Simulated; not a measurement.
# Se4Al2Cu2, a composed functional: a self-consistent calculation at fixed positions

Program: an electronic-structure code (development build), plane waves with its own PAW datasets. The cell is a known structure type with other elements put in, then strained and with its atoms displaced. It was generated, and needn't be a real material.

## Input

Lengths are in Å, energies in eV and positions fractional. Keys for the starting density, mixing and convergence are left out.

```yaml
crystal:
  lattice:
    - [-0.013222, 5.456004, 0.031351]
    - [5.42535, -0.013222, 0.002309]
    - [2.703799, 2.690642, -5.319553]
  atoms:
    - { symbol: Se, position: [0.386195, 0.396356, 0.741659] }
    - { symbol: Se, position: [0.608704, 0.120169, 0.239619] }
    - { symbol: Se, position: [0.875552, 0.859885, 0.745583] }
    - { symbol: Se, position: [0.146907, 0.622081, 0.240105] }
    - { symbol: Al, position: [0.504481, 0.50283, 0.993654] }
    - { symbol: Al, position: [0.253799, 0.755052, 0.500152] }
    - { symbol: Cu, position: [0.994796, 0.992625, 0.002551] }
    - { symbol: Cu, position: [0.751886, 0.246651, 0.508781] }
kpoints:
  mp_grid: { grid: [2, 2, 2], shift: [0, 0, 0] }
magnetization:
  spin_polarized: false
scf:
  occupations: { method: fermi_dirac }
hamiltonian:
  pseudopotentials: { kind: paw }
  xc: { preset: r2scan0, exx: 0.235 }
basis:
  ecutwfc: 500
```

## Result

The hybrid ran on the mesh above. Its free energy and density were then corrected to a 4×4×4 mesh, by adding the change that an r2SCAN run showed between the two meshes.

- Free energy: -36254.9151 eV per cell, -4531.8644 eV per atom (its zero depends on the PAW datasets)
- Valence electrons: 108
- k-points at the start of the run: 8
- Spin: not polarised

Electrons near each atom are the smooth valence density's integral over a sphere (radii in Å: Se 1.40, Al 1.40, Cu 1.40). The spheres may overlap, only waves up to 11 Å⁻¹ are summed, and the values aren't ionic charges.

| Atom | Electrons |
|---|---|
| Se 1 | 15.44 |
| Se 2 | 15.43 |
| Se 3 | 15.46 |
| Se 4 | 15.40 |
| Al 5 | 2.68 |
| Al 6 | 2.60 |
| Cu 7 | 18.73 |
| Cu 8 | 18.73 |

Long-wave Fourier components of the smooth valence density, as the integral over the cell of the density times exp(-iG·r), in electrons:

| h k l | d, Å | Re | Im |
|---|---|---|---|
| 0 0 1 | 5.336 | 0.69 | 0.76 |
| 1 0 0 | 4.881 | 12.7 | 14.5 |
| 0 1 0 | 4.838 | 13.8 | -12.3 |
| 1 0 1 | 4.835 | 11.6 | -13.4 |
| 0 1 1 | 4.835 | 14.3 | 13.8 |
| 1 -1 0 | 3.856 | 0.11 | 0.91 |
| 1 1 1 | 3.838 | -0.04 | 3.96 |
| 1 -1 -1 | 3.137 | 27.3 | -44.3 |
| 1 1 0 | 3.129 | 32.0 | 45.8 |
| 1 -1 1 | 3.115 | 29.8 | 42.8 |
| 1 1 2 | 3.103 | 34.2 | -44.9 |
| 1 0 -1 | 2.996 | 17.3 | -14.8 |
| 0 1 -1 | 2.976 | 15.1 | 17.0 |
| 0 1 2 | 2.974 | 14.3 | -15.4 |

This state isn't known to be the ground state.
